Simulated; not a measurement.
# Bi2Tb2Zn2Te6, LDA: a self-consistent calculation at fixed positions

Program: an electronic-structure code (development build), plane waves with its own PAW datasets. The cell is a known structure type with other elements put in, then strained and with its atoms displaced. It was generated, and needn't be a real material.

## Input

Lengths are in Å, energies in eV and positions fractional. Keys for the starting density, mixing and convergence are left out.

```yaml
crystal:
  lattice:
    - [4.159772, 0.040349, 0.0235]
    - [2.00328, -7.99883, 0.075447]
    - [-0.062304, 0.08895, -11.128587]
  atoms:
    - { symbol: Bi, position: [0.777019, 0.535796, 0.761744] }
    - { symbol: Bi, position: [0.261604, 0.472626, 0.242666] }
    - { symbol: Tb, position: [0.056151, 0.984116, 0.025582] }
    - { symbol: Tb, position: [0.933179, 0.986226, 0.476568] }
    - { symbol: Zn, position: [0.459862, 0.082539, 0.742324] }
    - { symbol: Zn, position: [0.517194, 0.909289, 0.25313] }
    - { symbol: Te, position: [0.361566, 0.238563, 0.939379] }
    - { symbol: Te, position: [0.548518, 0.761299, 0.421908] }
    - { symbol: Te, position: [0.675883, 0.745904, 0.047208] }
    - { symbol: Te, position: [0.418944, 0.255588, 0.580336] }
    - { symbol: Te, position: [0.029931, 0.911857, 0.742987] }
    - { symbol: Te, position: [0.962098, 0.11057, 0.239669] }
kpoints:
  mp_grid: { grid: [5, 3, 2], shift: [0.0, 0.5, 0.0] }
magnetization:
  spin_polarized: false
scf:
  occupations: { method: fermi_dirac }
  lower_state_search: "off"
hamiltonian:
  pseudopotentials: { kind: paw }
  xc: lda
basis:
  ecutwfc: 420
```

## Result

- Free energy: -91087.8518 eV per cell, -7590.6543 eV per atom (its zero depends on the PAW datasets)
- Energy extrapolated to zero smearing: -91086.9408 eV per cell
- Valence electrons: 188
- k-points at the start of the run: 16
- Spin: not polarised

Electrons near each atom are the smooth valence density's integral over a sphere (radii in Å: Bi 1.40, Tb 1.40, Zn 1.40, Te 1.40). The spheres may overlap, only waves up to 11 Å⁻¹ are summed, and the values aren't ionic charges.

| Atom | Electrons |
|---|---|
| Bi 1 | 12.57 |
| Bi 2 | 12.59 |
| Tb 3 | 17.17 |
| Tb 4 | 17.07 |
| Zn 5 | 11.82 |
| Zn 6 | 11.74 |
| Te 7 | 14.17 |
| Te 8 | 14.39 |
| Te 9 | 14.21 |
| Te 10 | 14.23 |
| Te 11 | 14.28 |
| Te 12 | 14.39 |

Long-wave Fourier components of the smooth valence density, as its integral over the cell times exp(-iG·r), in electrons:

| h k l | d, Å | Re | Im |
|---|---|---|---|
| 0 0 1 | 11.127 | 3.16 | -4.16 |
| 0 1 0 | 8.017 | 52.5 | 2.73 |
| 0 1 -1 | 6.555 | -15.0 | 3.64 |
| 0 1 1 | 6.455 | 11.3 | -3.80 |
| 0 0 2 | 5.564 | -5.65 | -1.74 |
| 0 1 -2 | 4.606 | 20.1 | 6.36 |
| 0 1 2 | 4.537 | 6.09 | 2.83 |
| 1 0 0 | 4.045 | -3.16 | -0.74 |
| 0 2 0 | 4.009 | 16.2 | 3.89 |
| 1 1 0 | 4.007 | -4.83 | 2.18 |
| 1 0 -1 | 3.810 | 8.31 | -4.00 |
| 1 0 1 | 3.793 | 7.15 | -8.20 |
| 0 2 -1 | 3.791 | -5.48 | -3.15 |
| 1 1 -1 | 3.788 | 2.54 | -1.26 |

This state isn't known to be the ground state.
